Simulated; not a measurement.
# Hf2Se2F2, r2SCAN: a self-consistent calculation at fixed positions

Program: an electronic-structure code (development build), plane waves with its own PAW datasets. The cell is a known structure type with other elements put in, then strained and with its atoms displaced. It was generated, and needn't be a real material.

## Input

Lengths are in Å, energies in eV and positions fractional. Keys for the starting density, mixing and convergence are left out.

```yaml
crystal:
  lattice:
    - [4.149314, 0.052572, 0.128516]
    - [0.052572, 3.859808, 0.08985]
    - [0.222597, 0.155625, 6.755036]
  atoms:
    - { symbol: Hf, position: [0.249193, 0.254304, 0.235042] }
    - { symbol: Hf, position: [0.791899, 0.728146, 0.737571] }
    - { symbol: Se, position: [0.258561, 0.273881, 0.645539] }
    - { symbol: Se, position: [0.742162, 0.703893, 0.352787] }
    - { symbol: F, position: [0.775478, 0.221471, 0.986973] }
    - { symbol: F, position: [0.272688, 0.776333, 0.006578] }
kpoints:
  mp_grid: { grid: [4, 5, 3], shift: [0.5, 0.5, 0.0] }
magnetization:
  spin_polarized: false
scf:
  occupations: { method: fermi_dirac }
  lower_state_search: "off"
hamiltonian:
  pseudopotentials: { kind: paw }
  xc: r2scan
total_charge: 1
basis:
  ecutwfc: 500
```

## Result

- Free energy: -44061.6625 eV per cell, -7343.6104 eV per atom (its zero depends on the PAW datasets)
- Energy extrapolated to zero smearing: -44061.6066 eV per cell
- Valence electrons: 97
- k-points at the start of the run: 30
- Spin: not polarised

Electrons near each atom are the smooth valence density's integral over a sphere (radii in Å: Hf 1.40, Se 1.40, F 0.96). The spheres may overlap, only waves up to 11 Å⁻¹ are summed, and the values aren't ionic charges.

| Atom | Electrons |
|---|---|
| Hf 1 | 23.36 |
| Hf 2 | 23.48 |
| Se 3 | 15.12 |
| Se 4 | 15.12 |
| F 5 | 6.66 |
| F 6 | 6.67 |

Long-wave Fourier components of the smooth valence density, as its integral over the cell times exp(-iG·r), in electrons:

| h k l | d, Å | Re | Im |
|---|---|---|---|
| 0 0 1 | 6.740 | -4.15 | 0.22 |
| 1 0 0 | 4.142 | 4.25 | -0.69 |
| 0 1 0 | 3.856 | -6.62 | -0.52 |
| 1 0 1 | 3.632 | -18.4 | 1.82 |
| 1 0 -1 | 3.434 | 18.8 | -7.93 |
| 0 1 1 | 3.414 | -12.5 | -3.53 |
| 0 0 2 | 3.370 | -31.1 | -5.95 |
| 0 1 -1 | 3.284 | 22.7 | -2.09 |
| 1 1 0 | 2.857 | -43.1 | -0.42 |
| 1 -1 0 | 2.789 | 41.6 | -5.72 |
| 1 1 1 | 2.706 | 15.7 | -0.74 |
| 1 0 2 | 2.699 | -25.1 | -0.27 |
| 0 1 2 | 2.596 | -12.2 | -0.76 |
| 1 -1 1 | 2.586 | -17.3 | 1.66 |

This state isn't known to be the ground state.
